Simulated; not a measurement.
# Zr2Te2Ge2, PBE: a self-consistent calculation at fixed positions

Program: an electronic-structure code (development build), plane waves with its own PAW datasets. The cell matches entry 1538437 of the Crystallography Open Database, at 1.010 times its volume per atom.

## Input

Lengths are in Å, energies in eV and positions fractional. Keys for the starting density, mixing and convergence are left out.

```yaml
crystal:
  lattice:
    - [3.842354, 0.0, 0.0]
    - [0.0, 3.842354, 0.0]
    - [0.0, 0.0, 8.627739]
  atoms:
    - { symbol: Zr, position: [0.0, 0.5, 0.244] }
    - { symbol: Zr, position: [0.5, 0.0, 0.756] }
    - { symbol: Te, position: [0.0, 0.5, 0.623] }
    - { symbol: Te, position: [0.5, 0.0, 0.377] }
    - { symbol: Ge, position: [0.0, 0.0, 0.0] }
    - { symbol: Ge, position: [0.5, 0.5, 0.0] }
kpoints:
  mp_grid: { grid: [5, 5, 2], shift: [0.5, 0.5, 0.5] }
magnetization:
  spin_polarized: false
scf:
  occupations: { method: fermi_dirac }
  lower_state_search: "off"
hamiltonian:
  pseudopotentials: { kind: paw }
  xc: pbe
basis:
  ecutwfc: 420
```

## Result

- Free energy: -30922.2475 eV per cell, -5153.7079 eV per atom (its zero depends on the PAW datasets)
- Energy extrapolated to zero smearing: -30922.2104 eV per cell
- Valence electrons: 84
- k-points at the start of the run: 6
- Spin: not polarised

Electrons near each atom are the smooth valence density's integral over a sphere (radii in Å: Zr 1.40, Te 1.40, Ge 1.40). The spheres may overlap, only waves up to 11 Å⁻¹ are summed, and the values aren't ionic charges.

| Atom | Electrons |
|---|---|
| Zr 1 | 10.06 |
| Zr 2 | 10.06 |
| Te 3 | 14.28 |
| Te 4 | 14.28 |
| Ge 5 | 13.10 |
| Ge 6 | 13.10 |

Long-wave Fourier components of the smooth valence density, as its integral over the cell times exp(-iG·r), in electrons:

| h k l | d, Å | Re | Im |
|---|---|---|---|
| 0 0 1 | 8.628 | 6.13 | 0.00 |
| 0 0 2 | 4.314 | 7.09 | 0.00 |
| 0 1 1 | 3.510 | 0.00 | -0.95 |
| 0 1 -1 | 3.510 | 0.00 | 0.95 |
| 1 0 1 | 3.510 | 0.00 | 0.95 |
| 1 0 -1 | 3.510 | 0.00 | -0.95 |
| 0 0 3 | 2.876 | 29.7 | 0.00 |
| 0 1 2 | 2.869 | 0.00 | 19.0 |
| 0 1 -2 | 2.869 | 0.00 | -19.0 |
| 1 0 2 | 2.869 | 0.00 | -19.0 |
| 1 0 -2 | 2.869 | 0.00 | 19.0 |
| 1 1 0 | 2.717 | -9.28 | 0.00 |
| 1 -1 0 | 2.717 | -9.28 | 0.00 |
| 1 1 1 | 2.591 | 29.0 | 0.00 |

This state isn't known to be the ground state.
